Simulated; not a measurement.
# Zn2Cl4Cu2Se2, r2SCAN: a self-consistent calculation at fixed positions

Program: an electronic-structure code (development build), plane waves with its own PAW datasets. The cell is a known structure type with other elements put in, at an estimated volume. It was generated, and needn't be a real material.

## Input

Lengths are in Å, energies in eV and positions fractional. Keys for the starting density, mixing and convergence are left out.

```yaml
crystal:
  lattice:
    - [3.813154, 0.0, 0.0]
    - [1.906577, -6.141973, 0.0]
    - [0.0, 0.0, -8.259431]
  atoms:
    - { symbol: Zn, position: [0.2997, 0.4006, 0.75] }
    - { symbol: Zn, position: [0.7003, 0.5994, 0.25] }
    - { symbol: Cl, position: [0.35239, 0.29522, 0.43825] }
    - { symbol: Cl, position: [0.64761, 0.70478, 0.93825] }
    - { symbol: Cl, position: [0.64761, 0.70478, 0.56175] }
    - { symbol: Cl, position: [0.35239, 0.29522, 0.06175] }
    - { symbol: Cu, position: [0.0, 0.0, 0.5] }
    - { symbol: Cu, position: [0.0, 0.0, 0.0] }
    - { symbol: Se, position: [0.93727, 0.12546, 0.75] }
    - { symbol: Se, position: [0.06273, 0.87454, 0.25] }
kpoints:
  mp_grid: { grid: [5, 3, 2], shift: [0.5, 0.5, 0.5] }
magnetization:
  spin_polarized: false
scf:
  occupations: { method: fermi_dirac }
  lower_state_search: "off"
hamiltonian:
  pseudopotentials: { kind: paw }
  xc: r2scan
basis:
  ecutwfc: 500
```

## Result

- Free energy: -35208.8707 eV per cell, -3520.8871 eV per atom (its zero depends on the PAW datasets)
- Energy extrapolated to zero smearing: -35208.7776 eV per cell
- Valence electrons: 122
- k-points at the start of the run: 8
- Spin: not polarised

Electrons near each atom are the smooth valence density's integral over a sphere (radii in Å: Zn 1.40, Cl 1.28, Cu 1.40, Se 1.40). The spheres may overlap, only waves up to 11 Å⁻¹ are summed, and the values aren't ionic charges.

| Atom | Electrons |
|---|---|
| Zn 1 | 10.89 |
| Zn 2 | 10.89 |
| Cl 3 | 6.18 |
| Cl 4 | 6.18 |
| Cl 5 | 6.18 |
| Cl 6 | 6.18 |
| Cu 7 | 18.67 |
| Cu 8 | 18.67 |
| Se 9 | 15.34 |
| Se 10 | 15.34 |

Long-wave Fourier components of the smooth valence density, as its integral over the cell times exp(-iG·r), in electrons:

| h k l | d, Å | Re | Im |
|---|---|---|---|
| 0 1 0 | 6.142 | 31.5 | 0.00 |
| 0 1 1 | 4.929 | 23.5 | 0.00 |
| 0 1 -1 | 4.929 | -23.5 | 0.00 |
| 0 0 2 | 4.130 | 1.47 | 0.00 |
| 1 0 0 | 3.642 | 37.4 | 0.00 |
| 1 1 0 | 3.642 | 37.4 | 0.00 |
| 0 1 2 | 3.427 | 25.0 | 0.00 |
| 0 1 -2 | 3.427 | 25.0 | 0.00 |
| 1 0 1 | 3.332 | 2.89 | 0.00 |
| 1 0 -1 | 3.332 | -2.89 | 0.00 |
| 1 1 1 | 3.332 | -2.89 | 0.00 |
| 1 1 -1 | 3.332 | 2.89 | 0.00 |
| 0 2 0 | 3.071 | 22.1 | 0.00 |
| 0 2 1 | 2.878 | 8.18 | 0.00 |

This state isn't known to be the ground state.
